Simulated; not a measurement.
# Cu4Al8, r2SCAN: a self-consistent calculation at fixed positions

Program: an electronic-structure code (development build), plane waves with its own PAW datasets. The cell is a slab in vacuum. It was generated, and needn't be a real material.

## Input

Lengths are in Å, energies in eV and positions fractional. Keys for the starting density, mixing and convergence are left out.

```yaml
crystal:
  lattice:
    - [4.990661, 0.0, 0.0]
    - [-1.060198, 4.880321, 0.0]
    - [0.0, 0.0, 17.269398]
  atoms:
    - { symbol: Cu, position: [0.081108, 0.885178, 0.068418] }
    - { symbol: Cu, position: [0.519161, 0.601763, 0.293702] }
    - { symbol: Cu, position: [0.29643, 0.702356, 0.175584] }
    - { symbol: Cu, position: [0.695131, 0.262859, 0.411746] }
    - { symbol: Al, position: [0.732991, 0.524071, 0.147664] }
    - { symbol: Al, position: [0.169685, 0.134644, 0.391996] }
    - { symbol: Al, position: [0.230141, 0.383052, 0.044821] }
    - { symbol: Al, position: [0.633857, 0.083754, 0.27669] }
    - { symbol: Al, position: [0.608819, 0.070246, 0.086389] }
    - { symbol: Al, position: [0.047203, 0.619126, 0.317889] }
    - { symbol: Al, position: [0.100831, 0.193069, 0.197757] }
    - { symbol: Al, position: [0.603754, 0.789657, 0.439143] }
kpoints:
  mp_grid: { grid: [4, 4, 1], shift: [0.5, 0.5, 0.0] }
magnetization:
  spin_polarized: false
scf:
  occupations: { method: methfessel_paxton, width: 0.0258 }
  lower_state_search: "off"
hamiltonian:
  pseudopotentials: { kind: paw }
  xc: r2scan
basis:
  ecutwfc: 500
```

## Result

- Free energy: -30844.4580 eV per cell, -2570.3715 eV per atom (its zero depends on the PAW datasets)
- Energy extrapolated to zero smearing: -30844.4582 eV per cell
- Valence electrons: 100
- k-points at the start of the run: 8
- Spin: not polarised

Electrons near each atom are the smooth valence density's integral over a sphere (radii in Å: Cu 1.40, Al 1.40). The spheres may overlap, only waves up to 11 Å⁻¹ are summed, and the values aren't ionic charges.

| Atom | Electrons |
|---|---|
| Cu 1 | 18.57 |
| Cu 2 | 18.72 |
| Cu 3 | 18.74 |
| Cu 4 | 18.57 |
| Al 5 | 2.05 |
| Al 6 | 1.83 |
| Al 7 | 1.84 |
| Al 8 | 2.03 |
| Al 9 | 1.98 |
| Al 10 | 1.96 |
| Al 11 | 2.01 |
| Al 12 | 1.80 |

Long-wave Fourier components of the smooth valence density, as its integral over the cell times exp(-iG·r), in electrons:

| h k l | d, Å | Re | Im |
|---|---|---|---|
| 0 0 1 | 17.269 | 5.78 | -68.2 |
| 0 0 2 | 8.635 | -7.50 | -3.27 |
| 0 0 3 | 5.756 | 2.62 | -23.6 |
| 0 1 0 | 4.880 | -6.33 | 18.3 |
| 1 0 0 | 4.877 | -12.6 | -6.10 |
| 0 1 1 | 4.696 | 30.7 | 38.5 |
| 0 1 -1 | 4.696 | -5.50 | 14.2 |
| 1 0 1 | 4.693 | 13.4 | -12.2 |
| 1 0 -1 | 4.693 | 27.1 | -45.2 |
| 0 0 4 | 4.317 | -11.2 | -2.71 |
| 0 1 2 | 4.249 | 49.9 | -29.7 |
| 0 1 -2 | 4.249 | -7.18 | -4.98 |
| 1 0 2 | 4.246 | -10.4 | -11.2 |
| 1 0 -2 | 4.246 | 54.4 | 28.4 |

This state isn't known to be the ground state.
